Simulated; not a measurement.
# Os2BaP2, r2SCAN +U with spin-orbit coupling: a self-consistent calculation at fixed positions

Program: an electronic-structure code (development build), plane waves with its own PAW datasets. The cell is a known structure type with other elements put in, at an estimated volume. It was generated, and needn't be a real material.

## Input

Lengths are in Å, energies in eV and positions fractional. Keys for the starting density, mixing and convergence are left out.

```yaml
crystal:
  lattice:
    - [0.0, 3.850368, 0.0]
    - [3.850368, 0.0, 0.0]
    - [1.925184, 1.925184, -6.237797]
  atoms:
    - { symbol: Os, position: [0.75, 0.25, 0.5] }
    - { symbol: Os, position: [0.25, 0.75, 0.5] }
    - { symbol: Ba, position: [0.0, 0.0, 0.0] }
    - { symbol: P, position: [0.3456, 0.3456, 0.3088] }
    - { symbol: P, position: [0.6544, 0.6544, 0.6912] }
kpoints:
  mp_grid: { grid: [5, 5, 3], shift: [0.0, 0.0, 0.0] }
magnetization:
  noncollinear: true
  spin_orbit: true
scf:
  occupations: { method: cold, width: 0.0472 }
hamiltonian:
  pseudopotentials: { kind: paw_fr }
  xc: r2scan
  hubbard:
    projectors: all-electron-ortho-atomic
    sites: [{ species: Os, l: d, u: 6.22, j: 0.75 }]
basis:
  ecutwfc: 500
```

## Result

- Free energy: -30208.0052 eV per cell, -6041.6010 eV per atom (its zero depends on the PAW datasets)
- Energy extrapolated to zero smearing: -30208.0053 eV per cell
- Valence electrons: 52
- k-points at the start of the run: 24
- Spin: spinor wavefunctions, with every site's spin moment under 0.01 μB

Electrons near each atom are the smooth valence density's integral over a sphere (radii in Å: Os 1.40, Ba 1.40, P 1.39). The spheres may overlap, only waves up to 11 Å⁻¹ are summed, and the values aren't ionic charges.

| Atom | Electrons |
|---|---|
| Os 1 | 15.69 |
| Os 2 | 15.69 |
| Ba 3 | 7.40 |
| P 4 | 5.63 |
| P 5 | 5.63 |

Eigenvalues of the Hubbard occupation matrices (spin and orbital together):

- Os 1 5d: 0.65 0.65 0.72 0.72 0.74 0.74 0.82 0.82 0.84 0.84
- Os 2 5d: 0.65 0.65 0.72 0.72 0.74 0.74 0.82 0.82 0.84 0.84

Long-wave Fourier components of the smooth valence density, as its integral over the cell times exp(-iG·r), in electrons:

| h k l | d, Å | Re | Im |
|---|---|---|---|
| 0 0 1 | 6.238 | -23.4 | 0.00 |
| 0 1 0 | 3.679 | 1.76 | 0.00 |
| 0 1 1 | 3.679 | 1.76 | 0.00 |
| 1 0 0 | 3.679 | 1.76 | 0.00 |
| 1 0 1 | 3.679 | 1.76 | 0.00 |
| 0 0 2 | 3.119 | 19.7 | 0.00 |
| 0 1 -1 | 2.825 | 5.93 | 0.00 |
| 1 0 -1 | 2.825 | 5.93 | 0.00 |
| 0 1 2 | 2.825 | 5.93 | 0.00 |
| 1 0 2 | 2.825 | 5.93 | 0.00 |
| 1 1 1 | 2.723 | -10.8 | 0.00 |
| 1 -1 0 | 2.723 | -10.9 | 0.00 |
| 1 1 0 | 2.495 | 16.4 | 0.00 |
| 1 1 2 | 2.495 | 16.4 | 0.00 |

A later search on this cell and these settings reached a lower state, so the state above isn't the ground state.
